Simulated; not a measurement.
# BaF6Cr, PBE with spin-orbit coupling: a self-consistent calculation at fixed positions

Program: an electronic-structure code (development build), plane waves with its own PAW datasets. The cell is strained, with displaced atoms. It was generated, and needn't be a real material.

## Input

Lengths are in Å, energies in eV and positions fractional. Keys for the starting density, mixing and convergence are left out.

```yaml
crystal:
  lattice:
    - [3.678347, 2.192727, 2.371682]
    - [-3.724785, 2.168653, 2.464611]
    - [-0.044068, -4.451435, 2.498224]
  atoms:
    - { symbol: Ba, position: [0.496221, 0.506477, 0.501237] }
    - { symbol: F, position: [0.253181, 0.905443, 0.263885] }
    - { symbol: F, position: [0.253915, 0.209029, 0.867123] }
    - { symbol: F, position: [0.91755, 0.205853, 0.242632] }
    - { symbol: F, position: [0.710162, 0.065973, 0.707496] }
    - { symbol: F, position: [0.114113, 0.771385, 0.773616] }
    - { symbol: F, position: [0.752285, 0.737405, 0.108927] }
    - { symbol: Cr, position: [0.98303, 0.955586, 0.004315], spin: 3, spin_axis: [-0.21618, 0.52958, -0.82025] }
kpoints:
  mp_grid: { grid: [4, 4, 4], shift: [0.0, 0.0, 0.5] }
magnetization:
  noncollinear: true
  spin_orbit: true
scf:
  occupations: { method: fermi_dirac }
hamiltonian:
  pseudopotentials: { kind: paw_fr }
  xc: pbe
basis:
  ecutwfc: 420
```

## Result

- Free energy: -14188.5584 eV per cell, -1773.5698 eV per atom (its zero depends on the PAW datasets)
- Energy extrapolated to zero smearing: -14188.5066 eV per cell
- Valence electrons: 66
- k-points at the start of the run: 64
- Spin: spinor wavefunctions
- Total spin moment of the cell: about (1.2, 0.7, -1.4) μB

Electrons near each atom are the smooth valence density's integral over a sphere (radii in Å: Ba 1.40, F 0.96, Cr 1.40). The spheres may overlap, only waves up to 11 Å⁻¹ are summed, and the values aren't ionic charges. The spin moments are the program's own, under a smooth weight round each atom that overlaps its neighbours', so an atom can show some of a neighbour's spin and they needn't add up to the total.

| Atom | Electrons | Spin moment (x, y, z), μB |
|---|---|---|
| Ba 1 | 7.26 | 0.00, 0.00, 0.00 |
| F 2 | 6.75 | 0.13, 0.07, -0.14 |
| F 3 | 6.69 | 0.04, 0.02, -0.05 |
| F 4 | 6.76 | 0.12, 0.07, -0.14 |
| F 5 | 6.68 | 0.05, 0.03, -0.06 |
| F 6 | 6.80 | 0.15, 0.08, -0.17 |
| F 7 | 6.80 | 0.16, 0.09, -0.18 |
| Cr 8 | 16.33 | 1.05, 0.59, -1.21 |

Long-wave Fourier components of the smooth valence density, as its integral over the cell times exp(-iG·r), in electrons:

| h k l | d, Å | Re | Im |
|---|---|---|---|
| 0 0 1 | 4.978 | 13.6 | 0.28 |
| 0 1 0 | 4.865 | 19.9 | 4.62 |
| 1 0 0 | 4.776 | 13.8 | -0.24 |
| 1 0 -1 | 3.805 | 12.9 | 2.87 |
| 0 1 -1 | 3.785 | 11.3 | 3.61 |
| 1 -1 0 | 3.701 | 14.6 | -2.99 |
| 0 1 1 | 3.237 | 14.2 | 4.65 |
| 1 1 0 | 3.176 | 13.6 | 2.45 |
| 1 0 1 | 3.173 | 17.6 | -2.15 |
| 1 -1 -1 | 3.001 | 12.0 | -2.89 |
| 1 1 -1 | 2.994 | 13.9 | 4.45 |
| 1 -1 1 | 2.940 | 15.7 | -5.85 |
| 0 0 2 | 2.489 | -7.66 | -1.07 |
| 1 1 1 | 2.444 | -15.9 | -0.90 |

This state isn't known to be the ground state.
